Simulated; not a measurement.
# Ge2Sc2Ba2, r2SCAN with spin-orbit coupling: a self-consistent calculation at fixed positions

Program: an electronic-structure code (development build), plane waves with its own PAW datasets. The cell is a known structure type with other elements put in, at an estimated volume. It was generated, and needn't be a real material.

## Input

Lengths are in Å, energies in eV and positions fractional. Keys for the starting density, mixing and convergence are left out.

```yaml
crystal:
  lattice:
    - [4.664912, 0.0, 0.0]
    - [-2.332456, 4.039936, 0.0]
    - [0.0, 0.0, 7.580868]
  atoms:
    - { symbol: Ge, position: [0.3333, 0.6667, 0.2886] }
    - { symbol: Ge, position: [0.6666, 0.3333, 0.7886] }
    - { symbol: Sc, position: [0.0, 0.0, 0.9941] }
    - { symbol: Sc, position: [0.0, 0.0, 0.4941] }
    - { symbol: Ba, position: [0.3333, 0.6667, 0.7] }
    - { symbol: Ba, position: [0.6666, 0.3333, 0.2] }
kpoints:
  mp_grid: { grid: [5, 5, 3], shift: [0.0, 0.0, 0.0] }
magnetization:
  noncollinear: true
  spin_orbit: true
scf:
  occupations: { method: fermi_dirac }
hamiltonian:
  pseudopotentials: { kind: paw_fr }
  xc: r2scan
basis:
  ecutwfc: 500
```

## Result

- Free energy: -24780.5129 eV per cell, -4130.0855 eV per atom (its zero depends on the PAW datasets)
- Energy extrapolated to zero smearing: -24780.4355 eV per cell
- Valence electrons: 70
- k-points at the start of the run: 24
- Spin: spinor wavefunctions, with every site's spin moment under 0.01 μB

Electrons near each atom are the smooth valence density's integral over a sphere (radii in Å: Ge 1.40, Sc 1.40, Ba 1.40). The spheres may overlap, only waves up to 11 Å⁻¹ are summed, and the values aren't ionic charges.

| Atom | Electrons |
|---|---|
| Ge 1 | 13.17 |
| Ge 2 | 13.17 |
| Sc 3 | 9.42 |
| Sc 4 | 9.42 |
| Ba 5 | 7.69 |
| Ba 6 | 7.69 |

Long-wave Fourier components of the smooth valence density, as its integral over the cell times exp(-iG·r), in electrons:

| h k l | d, Å | Re | Im |
|---|---|---|---|
| 0 1 0 | 4.040 | -1.12 | 0.00 |
| 1 0 0 | 4.040 | -1.13 | -0.01 |
| 1 -1 0 | 4.040 | -1.13 | -0.01 |
| 0 0 2 | 3.790 | -12.7 | 5.66 |
| 0 1 1 | 3.565 | 10.5 | -6.88 |
| 0 1 -1 | 3.565 | -10.5 | -6.88 |
| 1 0 1 | 3.565 | -10.5 | 6.87 |
| 1 0 -1 | 3.565 | 10.5 | 6.88 |
| 1 -1 1 | 3.565 | 10.5 | -6.87 |
| 1 -1 -1 | 3.565 | -10.5 | -6.88 |
| 0 1 2 | 2.764 | 22.0 | -1.67 |
| 0 1 -2 | 2.764 | 22.0 | 1.67 |
| 1 0 2 | 2.764 | 22.0 | -1.67 |
| 1 0 -2 | 2.764 | 22.0 | 1.68 |

This state isn't known to be the ground state.
